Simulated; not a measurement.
# HgSi3Ta2, a composed functional: a self-consistent calculation at fixed positions

Program: an electronic-structure code (development build), plane waves with its own PAW datasets. The cell is a crystal's, with a point defect. It was generated, and needn't be a real material.

## Input

Lengths are in Å, energies in eV and positions fractional. Keys for the starting density, mixing and convergence are left out.

```yaml
crystal:
  lattice:
    - [5.490967, 3.234931, -0.121019]
    - [-1.796482, 3.176318, -0.005719]
    - [-0.072404, -0.050096, 4.617131]
  atoms:
    - { symbol: Hg, position: [0.187515, 0.477817, 0.52707] }
    - { symbol: Si, position: [0.655228, 0.000242, 0.522955] }
    - { symbol: Si, position: [0.33291, 0.991845, 0.517365] }
    - { symbol: Si, position: [0.844215, 0.49748, 0.477995] }
    - { symbol: Ta, position: [0.991433, 0.011793, 0.991104] }
    - { symbol: Ta, position: [0.509051, 0.488696, 0.979762] }
kpoints:
  mp_grid: { grid: [3, 5, 4], shift: [0.5, 0.5, 0.0] }
magnetization:
  spin_polarized: false
scf:
  occupations: { method: fermi_dirac }
  lower_state_search: "off"
hamiltonian:
  pseudopotentials: { kind: paw }
  xc: { exchange: r2scan, correlation: pbe }
basis:
  ecutwfc: 500
```

## Result

- Free energy: -35617.7761 eV per cell, -5936.2960 eV per atom (its zero depends on the PAW datasets)
- Energy extrapolated to zero smearing: -35617.7127 eV per cell
- Valence electrons: 58
- k-points at the start of the run: 31
- Spin: not polarised

Electrons near each atom are the smooth valence density's integral over a sphere (radii in Å: Hg 1.40, Si 1.40, Ta 1.40). The spheres may overlap, only waves up to 11 Å⁻¹ are summed, and the values aren't ionic charges.

| Atom | Electrons |
|---|---|
| Hg 1 | 19.64 |
| Si 2 | 4.03 |
| Si 3 | 5.19 |
| Si 4 | 4.07 |
| Ta 5 | 10.79 |
| Ta 6 | 10.80 |

Long-wave Fourier components of the smooth valence density, as its integral over the cell times exp(-iG·r), in electrons:

| h k l | d, Å | Re | Im |
|---|---|---|---|
| 1 0 0 | 6.369 | 5.24 | -12.8 |
| 0 0 1 | 4.615 | -4.07 | 4.77 |
| 1 0 -1 | 3.806 | -6.90 | 12.9 |
| 1 0 1 | 3.671 | -2.13 | 12.6 |
| 0 1 0 | 3.649 | -12.4 | -3.12 |
| 1 1 0 | 3.190 | 5.20 | 10.0 |
| 2 0 0 | 3.184 | 2.94 | -8.09 |
| 1 -1 0 | 3.142 | 8.18 | 11.5 |
| 0 1 -1 | 2.866 | 10.4 | 2.78 |
| 0 1 1 | 2.858 | 11.1 | -1.36 |
| 2 0 -1 | 2.669 | 18.1 | 7.43 |
| 1 1 -1 | 2.651 | 19.3 | -8.86 |
| 1 -1 -1 | 2.617 | 16.3 | -10.4 |
| 1 1 1 | 2.598 | 15.4 | -8.61 |

This state isn't known to be the ground state.
